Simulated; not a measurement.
# YRh3B, PBE: a self-consistent calculation at fixed positions

Program: an electronic-structure code (development build), plane waves with its own PAW datasets. The cell matches entry 1511319 of the Crystallography Open Database, at 0.992 times its volume per atom.

## Input

Lengths are in Å, energies in eV and positions fractional. Keys for the starting density, mixing and convergence are left out.

```yaml
crystal:
  lattice:
    - [4.153092, 0.0, 0.0]
    - [0.0, 4.153092, 0.0]
    - [0.0, 0.0, 4.153092]
  atoms:
    - { symbol: "Y", position: [0.0, 0.0, 0.0] }
    - { symbol: Rh, position: [0.0, 0.5, 0.5] }
    - { symbol: Rh, position: [0.5, 0.0, 0.5] }
    - { symbol: Rh, position: [0.5, 0.5, 0.0] }
    - { symbol: B, position: [0.5, 0.5, 0.5] }
kpoints:
  mp_grid: { grid: [4, 4, 4], shift: [0.0, 0.0, 0.0] }
magnetization:
  spin_polarized: false
scf:
  occupations: { method: fermi_dirac }
  lower_state_search: "off"
hamiltonian:
  pseudopotentials: { kind: paw }
  xc: pbe
basis:
  ecutwfc: 420
```

## Result

- Free energy: -23217.1809 eV per cell, -4643.4362 eV per atom (its zero depends on the PAW datasets)
- Energy extrapolated to zero smearing: -23217.1432 eV per cell
- Valence electrons: 65
- k-points at the start of the run: 10
- Spin: not polarised

Electrons near each atom are the smooth valence density's integral over a sphere (radii in Å: Y 1.40, Rh 1.40, B 1.15). The spheres may overlap, only waves up to 11 Å⁻¹ are summed, and the values aren't ionic charges.

| Atom | Electrons |
|---|---|
| Y 1 | 9.04 |
| Rh 2 | 16.53 |
| Rh 3 | 16.53 |
| Rh 4 | 16.53 |
| B 5 | 3.51 |

Long-wave Fourier components of the smooth valence density, as its integral over the cell times exp(-iG·r), in electrons:

| h k l | d, Å | Re | Im |
|---|---|---|---|
| 0 0 1 | 4.153 | -8.01 | 0.00 |
| 0 1 0 | 4.153 | -8.01 | 0.00 |
| 1 0 0 | 4.153 | -8.01 | 0.00 |
| 0 1 1 | 2.937 | -4.11 | 0.00 |
| 0 1 -1 | 2.937 | -4.11 | 0.00 |
| 1 0 1 | 2.937 | -4.11 | 0.00 |
| 1 0 -1 | 2.937 | -4.11 | 0.00 |
| 1 1 0 | 2.937 | -4.11 | 0.00 |
| 1 -1 0 | 2.937 | -4.11 | 0.00 |
| 1 1 1 | 2.398 | 28.6 | 0.00 |
| 1 1 -1 | 2.398 | 28.6 | 0.00 |
| 1 -1 1 | 2.398 | 28.6 | 0.00 |
| 1 -1 -1 | 2.398 | 28.6 | 0.00 |
| 0 0 2 | 2.076 | 24.7 | 0.00 |

This state isn't known to be the ground state.
